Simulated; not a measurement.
# HNbGaCa, a composed functional: a self-consistent calculation at fixed positions

Program: an electronic-structure code (development build), plane waves with its own PAW datasets. The cell is a known structure type with other elements put in, then strained and with its atoms displaced. It was generated, and needn't be a real material.

## Input

Lengths are in Å, energies in eV and positions fractional. Keys for the starting density, mixing and convergence are left out.

```yaml
crystal:
  lattice:
    - [2.196062, 3.740929, 0.059109]
    - [-2.081063, 3.674535, 0.006743]
    - [0.059324, 0.043072, 4.841656]
  atoms:
    - { symbol: H, position: [0.670746, 0.645769, 0.953242] }
    - { symbol: Nb, position: [0.353819, 0.319571, 0.456573], spin: 1.0 }
    - { symbol: Ga, position: [0.677011, 0.63927, 0.607767] }
    - { symbol: Ca, position: [0.997649, 0.008594, 0.998381] }
kpoints:
  mp_grid: { grid: [5, 5, 4], shift: [0, 0, 0] }
magnetization:
  spin_polarized: true
scf:
  occupations: { method: gaussian, width: 0.1517 }
hamiltonian:
  pseudopotentials: { kind: paw }
  xc: { exchange: pbesol, correlation: pbesol, exx: { coeff: 0.305 } }
basis:
  ecutwfc: 420
```

## Result

- Free energy: -10091.5802 eV per cell, -2522.8950 eV per atom (its zero depends on the PAW datasets)
- Energy extrapolated to zero smearing: -10091.5802 eV per cell
- Valence electrons: 37
- k-points at the start of the run: 51
- Spin: collinear
- Total spin moment of the cell: about 3.0 μB

Electrons near each atom are the smooth valence density's integral over a sphere (radii in Å: H 0.66, Nb 1.40, Ga 1.40, Ca 1.40). The spheres may overlap, only waves up to 11 Å⁻¹ are summed, and the values aren't ionic charges. The spin moments are the program's own, from other spheres that don't overlap.

| Atom | Electrons | Spin moment, μB |
|---|---|---|
| H 1 | 0.65 | 0.03 |
| Nb 2 | 11.30 | 1.46 |
| Ga 3 | 12.53 | 0.00 |
| Ca 4 | 8.42 | 0.07 |

Long-wave Fourier components of the smooth valence density, as its integral over the cell times exp(-iG·r), in electrons:

| h k l | d, Å | Re | Im |
|---|---|---|---|
| 0 0 1 | 4.840 | -9.90 | 4.71 |
| 1 0 0 | 3.753 | -3.38 | 3.33 |
| 1 1 0 | 3.706 | -1.69 | -2.95 |
| 0 1 0 | 3.655 | -3.95 | 0.62 |
| 1 0 1 | 3.010 | 5.60 | -1.97 |
| 1 1 1 | 2.967 | 18.0 | -1.46 |
| 0 1 -1 | 2.934 | 18.3 | 3.46 |
| 1 0 -1 | 2.924 | 18.7 | 0.80 |
| 1 1 -1 | 2.918 | 3.98 | 1.44 |
| 0 1 1 | 2.900 | 6.05 | -2.36 |
| 0 0 2 | 2.420 | 11.3 | -4.81 |
| 2 1 0 | 2.168 | 16.1 | -0.48 |
| 1 -1 0 | 2.137 | 15.6 | -2.42 |
| 1 2 0 | 2.111 | 15.4 | 1.91 |

This state isn't known to be the ground state.
